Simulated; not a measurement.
# Pd3Fe3Te6, a composed functional: a self-consistent calculation at fixed positions

Program: an electronic-structure code (development build), plane waves with its own PAW datasets. The cell is a known structure type with other elements put in, then strained and with its atoms displaced. It was generated, and needn't be a real material.

## Input

Lengths are in Å, energies in eV and positions fractional. Keys for the starting density, mixing and convergence are left out.

```yaml
crystal:
  lattice:
    - [3.703013, 6.275608, 0.008736]
    - [-3.613406, 6.223873, -0.051906]
    - [0.045402, -0.01866, 5.424122]
  atoms:
    - { symbol: Pd, position: [0.005665, 0.984511, 0.999679] }
    - { symbol: Fe, position: [0.49749, 0.477648, 0.49444] }
    - { symbol: Fe, position: [0.000413, 0.517976, 0.507248] }
    - { symbol: Fe, position: [0.520166, 0.9779, 0.5009] }
    - { symbol: Te, position: [0.173363, 0.677324, 0.751506] }
    - { symbol: Te, position: [0.170994, 0.148245, 0.739245] }
    - { symbol: Te, position: [0.683757, 0.141916, 0.733106] }
    - { symbol: Te, position: [0.807546, 0.373908, 0.251739] }
    - { symbol: Te, position: [0.354411, 0.818756, 0.263711] }
    - { symbol: Te, position: [0.784678, 0.857528, 0.250825] }
    - { symbol: Pd, position: [0.333846, 0.335242, 0.25122] }
    - { symbol: Pd, position: [0.65141, 0.660945, 0.787181] }
kpoints:
  mp_grid: { grid: [3, 3, 4], shift: [0.0, 0.5, 0.5] }
magnetization:
  spin_polarized: false
scf:
  occupations: { method: fermi_dirac, width: 0.0136 }
  lower_state_search: "off"
hamiltonian:
  pseudopotentials: { kind: paw }
  xc: { exchange: b88, correlation: lyp }
basis:
  ecutwfc: 420
```

## Result

- Free energy: -76403.9391 eV per cell, -6366.9949 eV per atom (its zero depends on the PAW datasets)
- Energy extrapolated to zero smearing: -76403.9329 eV per cell
- Valence electrons: 198
- k-points at the start of the run: 18
- Spin: not polarised

Electrons near each atom are the smooth valence density's integral over a sphere (radii in Å: Pd 1.40, Fe 1.40, Te 1.40). The spheres may overlap, only waves up to 11 Å⁻¹ are summed, and the values aren't ionic charges.

| Atom | Electrons |
|---|---|
| Pd 1 | 17.87 |
| Fe 2 | 16.22 |
| Fe 3 | 15.84 |
| Fe 4 | 16.50 |
| Te 5 | 14.37 |
| Te 6 | 14.20 |
| Te 7 | 14.29 |
| Te 8 | 14.22 |
| Te 9 | 14.25 |
| Te 10 | 14.41 |
| Pd 11 | 17.23 |
| Pd 12 | 17.17 |

Long-wave Fourier components of the smooth valence density, as its integral over the cell times exp(-iG·r), in electrons:

| h k l | d, Å | Re | Im |
|---|---|---|---|
| 1 0 0 | 6.353 | -9.22 | 3.94 |
| 0 1 0 | 6.274 | 0.11 | 7.05 |
| 1 1 0 | 6.249 | -0.62 | 0.84 |
| 0 0 1 | 5.423 | -27.4 | -0.17 |
| 1 0 1 | 4.147 | 25.9 | 7.76 |
| 0 1 -1 | 4.140 | 28.5 | -1.39 |
| 1 1 -1 | 4.110 | 21.5 | -9.88 |
| 1 0 -1 | 4.103 | 26.5 | -5.92 |
| 1 1 1 | 4.082 | 29.5 | -0.18 |
| 0 1 1 | 4.067 | 19.0 | 8.53 |
| 1 -1 0 | 3.658 | 6.03 | 3.33 |
| 2 1 0 | 3.643 | 6.53 | -2.89 |
| 1 2 0 | 3.598 | 6.10 | 1.54 |
| 2 0 0 | 3.176 | 1.08 | -7.93 |

This state isn't known to be the ground state.
